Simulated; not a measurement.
# Eu2Ga4, PBE: a self-consistent calculation at fixed positions

Program: an electronic-structure code (development build), plane waves with its own PAW datasets. The cell is a known structure type with other elements put in, at an estimated volume. It was generated, and needn't be a real material.

## Input

Lengths are in Å, energies in eV and positions fractional. Keys for the starting density, mixing and convergence are left out.

```yaml
crystal:
  lattice:
    - [0.0, 7.82116878, 0.0]
    - [4.51555689, 0.0, 0.0]
    - [0.0, 0.0, 4.32259316]
  atoms:
    - { symbol: Eu, position: [0.0, 0.0, 0.0], spin: 7.0 }
    - { symbol: Eu, position: [0.5, 0.5, 0.0], spin: 7.0 }
    - { symbol: Ga, position: [0.33335, 0.99995, 0.5] }
    - { symbol: Ga, position: [0.83335, 0.49995, 0.5] }
    - { symbol: Ga, position: [0.16665, 0.49995, 0.5] }
    - { symbol: Ga, position: [0.66665, 0.99995, 0.5] }
kpoints:
  mp_grid: { grid: [3, 4, 4], shift: [0.0, 0.0, 0.5] }
magnetization:
  spin_polarized: true
scf:
  occupations: { method: fermi_dirac }
hamiltonian:
  pseudopotentials: { kind: paw }
  xc: pbe
basis:
  ecutwfc: 420
```

## Result

- Free energy: -32668.2621 eV per cell, -5444.7103 eV per atom (its zero depends on the PAW datasets)
- Energy extrapolated to zero smearing: -32668.1346 eV per cell
- Valence electrons: 86
- k-points at the start of the run: 12
- Spin: collinear
- Total spin moment of the cell: about 14.3 μB

Electrons near each atom are the smooth valence density's integral over a sphere (radii in Å: Eu 1.40, Ga 1.40). The spheres may overlap, only waves up to 11 Å⁻¹ are summed, and the values aren't ionic charges. The spin moments are the program's own, from other spheres that don't overlap.

| Atom | Electrons | Spin moment, μB |
|---|---|---|
| Eu 1 | 14.66 | 6.79 |
| Eu 2 | 14.66 | 6.79 |
| Ga 3 | 12.00 | 0.01 |
| Ga 4 | 12.00 | 0.01 |
| Ga 5 | 12.00 | 0.01 |
| Ga 6 | 12.00 | 0.01 |

Long-wave Fourier components of the smooth valence density, as its integral over the cell times exp(-iG·r), in electrons:

| h k l | d, Å | Re | Im |
|---|---|---|---|
| 0 0 1 | 4.323 | -17.8 | 0.00 |
| 1 1 0 | 3.911 | 2.81 | -0.01 |
| 1 -1 0 | 3.911 | 2.81 | 0.01 |
| 2 0 0 | 3.911 | 2.82 | 0.00 |
| 1 1 1 | 2.900 | 36.6 | 0.01 |
| 1 1 -1 | 2.900 | 36.6 | 0.01 |
| 1 -1 1 | 2.900 | 36.6 | -0.01 |
| 1 -1 -1 | 2.900 | 36.6 | -0.01 |
| 2 0 1 | 2.900 | 36.6 | 0.00 |
| 2 0 -1 | 2.900 | 36.6 | 0.00 |
| 0 2 0 | 2.258 | 44.4 | 0.02 |
| 3 1 0 | 2.258 | 44.5 | 0.01 |
| 3 -1 0 | 2.258 | 44.5 | -0.01 |
| 0 0 2 | 2.161 | 42.9 | 0.00 |

This state isn't known to be the ground state.
